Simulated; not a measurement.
# Pd4Dy2, PBE: a self-consistent calculation at fixed positions

Program: an electronic-structure code (development build), plane waves with its own PAW datasets. The cell is strained, with displaced atoms. It was generated, and needn't be a real material.

## Input

Lengths are in Å, energies in eV and positions fractional. Keys for the starting density, mixing and convergence are left out.

```yaml
crystal:
  lattice:
    - [-2.038256, 6.085046, 4.764396]
    - [4.014336, -0.053307, 0.040135]
    - [1.931642, 2.137959, -4.943192]
  atoms:
    - { symbol: Pd, position: [0.386001, 0.281226, 0.885069] }
    - { symbol: Pd, position: [0.851981, 0.24329, 0.355926] }
    - { symbol: Pd, position: [0.141955, 0.748329, 0.64159] }
    - { symbol: Pd, position: [0.619734, 0.723175, 0.111616] }
    - { symbol: Dy, position: [0.010295, 0.027047, 0.98636] }
    - { symbol: Dy, position: [0.508278, 0.987976, 0.504439] }
kpoints:
  mp_grid: { grid: [3, 5, 4], shift: [0.0, 0.0, 0.5] }
magnetization:
  spin_polarized: false
scf:
  occupations: { method: fermi_dirac }
  lower_state_search: "off"
hamiltonian:
  pseudopotentials: { kind: paw }
  xc: pbe
basis:
  ecutwfc: 420
```

## Result

- Free energy: -49096.7616 eV per cell, -8182.7936 eV per atom (its zero depends on the PAW datasets)
- Energy extrapolated to zero smearing: -49095.8805 eV per cell
- Valence electrons: 112
- k-points at the start of the run: 30
- Spin: not polarised

Electrons near each atom are the smooth valence density's integral over a sphere (radii in Å: Pd 1.40, Dy 1.40). The spheres may overlap, only waves up to 11 Å⁻¹ are summed, and the values aren't ionic charges.

| Atom | Electrons |
|---|---|
| Pd 1 | 17.19 |
| Pd 2 | 17.10 |
| Pd 3 | 17.10 |
| Pd 4 | 17.19 |
| Dy 5 | 17.75 |
| Dy 6 | 17.78 |

Long-wave Fourier components of the smooth valence density, as its integral over the cell times exp(-iG·r), in electrons:

| h k l | d, Å | Re | Im |
|---|---|---|---|
| 1 0 0 | 7.465 | -4.34 | 0.61 |
| 0 0 1 | 5.235 | 4.08 | 2.00 |
| 1 0 -1 | 4.914 | -28.6 | -2.33 |
| 1 0 1 | 3.850 | 32.3 | -0.66 |
| 0 1 0 | 3.740 | 24.2 | -1.27 |
| 2 0 0 | 3.733 | 24.7 | -3.72 |
| 1 -1 -1 | 3.691 | 34.0 | -1.23 |
| 1 -1 0 | 3.605 | 0.38 | 3.38 |
| 0 1 1 | 3.514 | -7.51 | -2.59 |
| 2 0 -1 | 3.488 | 2.90 | -3.27 |
| 2 -1 -1 | 3.135 | -0.29 | 2.11 |
| 1 1 0 | 3.132 | 6.27 | -2.05 |
| 2 -1 0 | 2.908 | -19.9 | -1.49 |
| 1 1 1 | 2.834 | -18.2 | -2.57 |

This state isn't known to be the ground state.
